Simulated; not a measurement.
# CaTl2Sb2, a composed functional: a self-consistent calculation at fixed positions

Program: an electronic-structure code (development build), plane waves with its own PAW datasets. The cell is a known structure type with other elements put in, at an estimated volume. It was generated, and needn't be a real material.

## Input

Lengths are in Å, energies in eV and positions fractional. Keys for the starting density, mixing and convergence are left out.

```yaml
crystal:
  lattice:
    - [2.408257, 4.17122, 0.0]
    - [-2.408257, 4.17122, 0.0]
    - [0.0, 0.0, 8.000589]
  atoms:
    - { symbol: Ca, position: [0.0, 0.0, 0.0] }
    - { symbol: Tl, position: [0.3333, 0.3334, 0.6308] }
    - { symbol: Tl, position: [0.6667, 0.6666, 0.3692] }
    - { symbol: Sb, position: [0.3333, 0.3334, 0.2508] }
    - { symbol: Sb, position: [0.6667, 0.6666, 0.7492] }
kpoints:
  mp_grid: { grid: [3, 3, 1], shift: [0, 0, 0] }
magnetization:
  spin_polarized: false
scf:
  occupations: { method: fermi_dirac }
hamiltonian:
  pseudopotentials: { kind: paw }
  xc: { preset: r2scan0, exx: 0.324 }
basis:
  ecutwfc: 500
```

## Result

The hybrid ran on the mesh above. Its free energy and density were then corrected to a 4×4×3 mesh, by adding the change that an r2SCAN run showed between the two meshes.

- Free energy: -37731.3962 eV per cell, -7546.2792 eV per atom (its zero depends on the PAW datasets)
- Valence electrons: 66
- k-points at the start of the run: 4
- Spin: not polarised

Electrons near each atom are the smooth valence density's integral over a sphere (radii in Å: Ca 1.40, Tl 1.40, Sb 1.40). The spheres may overlap, only waves up to 11 Å⁻¹ are summed, and the values aren't ionic charges.

| Atom | Electrons |
|---|---|
| Ca 1 | 8.24 |
| Tl 2 | 11.35 |
| Tl 3 | 11.35 |
| Sb 4 | 13.16 |
| Sb 5 | 13.16 |

Long-wave Fourier components of the smooth valence density, as its integral over the cell times exp(-iG·r), in electrons:

| h k l | d, Å | Re | Im |
|---|---|---|---|
| 0 0 1 | 8.001 | -7.26 | 0.00 |
| 0 1 0 | 4.171 | -13.5 | 0.00 |
| 1 1 0 | 4.171 | -13.4 | 0.00 |
| 1 0 0 | 4.171 | -13.4 | 0.00 |
| 0 0 2 | 4.000 | -16.4 | 0.00 |
| 0 1 1 | 3.699 | 4.81 | 0.00 |
| 0 1 -1 | 3.699 | 19.5 | 0.00 |
| 1 0 1 | 3.699 | 4.78 | 0.00 |
| 1 0 -1 | 3.699 | 19.5 | 0.00 |
| 1 1 1 | 3.699 | 19.5 | 0.00 |
| 1 1 -1 | 3.699 | 4.78 | 0.00 |
| 0 1 2 | 2.887 | 3.03 | 0.00 |
| 0 1 -2 | 2.887 | 25.8 | 0.00 |
| 1 0 2 | 2.887 | 3.02 | 0.00 |

This state isn't known to be the ground state.
